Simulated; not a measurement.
# La2Rb2O4, a composed functional: a self-consistent calculation at fixed positions

Program: an electronic-structure code (development build), plane waves with its own PAW datasets. The cell is disordered. It was generated, and needn't be a real material.

## Input

Lengths are in Å, energies in eV and positions fractional. Keys for the starting density, mixing and convergence are left out.

```yaml
crystal:
  lattice:
    - [5.532326, 0.46176, 1.08089]
    - [-0.359813, 5.884672, -1.209313]
    - [0.299793, -0.120822, 4.955694]
  atoms:
    - { symbol: La, position: [0.46251, 0.363798, 0.026728] }
    - { symbol: La, position: [0.069091, 0.501588, 0.647601] }
    - { symbol: Rb, position: [0.970372, 0.057313, 0.952158] }
    - { symbol: Rb, position: [0.592356, 0.772805, 0.563287] }
    - { symbol: O, position: [0.310971, 0.854088, 0.06454] }
    - { symbol: O, position: [0.793209, 0.141891, 0.488742] }
    - { symbol: O, position: [0.851772, 0.481986, 0.143538] }
    - { symbol: O, position: [0.504851, 0.192763, 0.486445] }
kpoints:
  mp_grid: { grid: [4, 3, 4], shift: [0.0, 0.0, 0.0] }
magnetization:
  spin_polarized: false
scf:
  occupations: { method: fermi_dirac }
  lower_state_search: "off"
hamiltonian:
  pseudopotentials: { kind: paw }
  xc:
    exchange: { pbe: { weight: 1.0, kappa: 0.723, mu: 0.2279 } }
    correlation: { pbe: { weight: 1.0, beta: 0.0388 } }
basis:
  ecutwfc: 420
```

## Result

- Free energy: -21380.9735 eV per cell, -2672.6217 eV per atom (its zero depends on the PAW datasets)
- Energy extrapolated to zero smearing: -21380.8630 eV per cell
- Valence electrons: 64
- k-points at the start of the run: 26
- Spin: not polarised

Electrons near each atom are the smooth valence density's integral over a sphere (radii in Å: La 1.40, Rb 1.40, O 0.95). The spheres may overlap, only waves up to 11 Å⁻¹ are summed, and the values aren't ionic charges.

| Atom | Electrons |
|---|---|
| La 1 | 8.25 |
| La 2 | 8.27 |
| Rb 3 | 7.61 |
| Rb 4 | 7.62 |
| O 5 | 5.46 |
| O 6 | 5.51 |
| O 7 | 5.58 |
| O 8 | 5.48 |

Long-wave Fourier components of the smooth valence density, as the integral over the cell of the density times exp(-iG·r), in electrons:

| h k l | d, Å | Re | Im |
|---|---|---|---|
| 0 1 0 | 5.855 | -2.25 | -7.20 |
| 1 0 0 | 5.475 | -2.33 | 4.74 |
| 0 0 1 | 4.681 | 0.60 | 1.15 |
| 0 1 -1 | 4.154 | 0.58 | 0.64 |
| 1 0 1 | 4.101 | 6.53 | -4.95 |
| 1 1 0 | 4.085 | 2.33 | 0.36 |
| 1 -1 0 | 3.918 | -6.99 | 1.10 |
| 1 -1 1 | 3.667 | -1.17 | -6.71 |
| 0 1 1 | 3.303 | -3.02 | 2.55 |
| 1 0 -1 | 3.186 | 2.85 | -10.1 |
| 1 1 1 | 3.118 | 5.57 | -9.81 |
| 1 1 -1 | 3.039 | 12.4 | -4.94 |
| 0 2 0 | 2.928 | 1.52 | 0.59 |
| 0 2 -1 | 2.788 | 6.02 | 11.5 |

This state isn't known to be the ground state.
